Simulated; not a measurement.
# Mn6As4Zn2Sr2In2, PBE: a self-consistent calculation at fixed positions

Program: an electronic-structure code (development build), plane waves with its own PAW datasets. The cell is a stack of two films. It was generated, and needn't be a real material.

## Input

Lengths are in Å, energies in eV and positions fractional. Keys for the starting density, mixing and convergence are left out.

```yaml
crystal:
  lattice:
    - [4.59934, 0.055432, 0.099883]
    - [0.090677, 6.831565, 0.183854]
    - [0.273178, 0.307392, 12.385614]
  atoms:
    - { symbol: Mn, position: [0.123219, 0.138595, 0.053433] }
    - { symbol: Mn, position: [0.631668, 0.12299, 0.300647] }
    - { symbol: Mn, position: [0.632689, 0.365372, 0.129239] }
    - { symbol: Mn, position: [0.126742, 0.400246, 0.379022] }
    - { symbol: As, position: [0.145913, 0.548673, 0.038903] }
    - { symbol: As, position: [0.668786, 0.526194, 0.313487] }
    - { symbol: As, position: [0.623647, 0.011011, 0.140086] }
    - { symbol: As, position: [0.16232, 0.003664, 0.375643] }
    - { symbol: Zn, position: [0.172349, 0.76522, 0.203822] }
    - { symbol: Zn, position: [0.634271, 0.75908, 0.472117] }
    - { symbol: Mn, position: [0.404859, 0.232549, 0.874641] }
    - { symbol: Mn, position: [0.87476, 0.241282, 0.659543] }
    - { symbol: Sr, position: [0.379044, 0.921839, 0.63185] }
    - { symbol: Sr, position: [0.891492, 0.547828, 0.85335] }
    - { symbol: In, position: [0.387441, 0.476161, 0.660146] }
    - { symbol: In, position: [0.869064, 0.018667, 0.869441] }
kpoints:
  mp_grid: { grid: [4, 3, 2], shift: [0.0, 0.5, 0.5] }
magnetization:
  spin_polarized: false
scf:
  occupations: { method: fermi_dirac }
  lower_state_search: "off"
hamiltonian:
  pseudopotentials: { kind: paw }
  xc: pbe
basis:
  ecutwfc: 420
```

## Result

- Free energy: -67726.6918 eV per cell, -4232.9182 eV per atom (its zero depends on the PAW datasets)
- Energy extrapolated to zero smearing: -67726.1135 eV per cell
- Valence electrons: 220
- k-points at the start of the run: 12
- Spin: not polarised

Electrons near each atom are the smooth valence density's integral over a sphere (radii in Å: Mn 1.40, As 1.40, Zn 1.40, Sr 1.40, In 1.40). The spheres may overlap, only waves up to 11 Å⁻¹ are summed, and the values aren't ionic charges.

| Atom | Electrons |
|---|---|
| Mn 1 | 14.16 |
| Mn 2 | 14.52 |
| Mn 3 | 14.21 |
| Mn 4 | 14.04 |
| As 5 | 13.96 |
| As 6 | 14.06 |
| As 7 | 14.26 |
| As 8 | 13.95 |
| Zn 9 | 10.98 |
| Zn 10 | 11.11 |
| Mn 11 | 14.16 |
| Mn 12 | 14.05 |
| Sr 13 | 8.14 |
| Sr 14 | 8.17 |
| In 15 | 11.50 |
| In 16 | 11.51 |

Long-wave Fourier components of the smooth valence density, as its integral over the cell times exp(-iG·r), in electrons:

| h k l | d, Å | Re | Im |
|---|---|---|---|
| 0 0 1 | 12.364 | 11.6 | -34.3 |
| 0 1 0 | 6.824 | 2.57 | -36.0 |
| 0 0 2 | 6.182 | -13.3 | 3.01 |
| 0 1 1 | 6.107 | 11.0 | -20.3 |
| 0 1 -1 | 5.849 | -4.51 | -12.2 |
| 0 1 2 | 4.702 | 0.36 | 11.0 |
| 1 0 0 | 4.595 | -3.99 | 0.82 |
| 0 1 -2 | 4.470 | -2.13 | 5.42 |
| 1 0 1 | 4.369 | 12.9 | 2.31 |
| 1 0 -1 | 4.248 | 5.29 | -11.7 |
| 0 0 3 | 4.122 | 21.6 | -13.3 |
| 1 1 0 | 3.854 | 5.69 | 4.60 |
| 1 -1 0 | 3.770 | -7.36 | 2.59 |
| 1 0 2 | 3.766 | 14.9 | -7.39 |

This state isn't known to be the ground state.
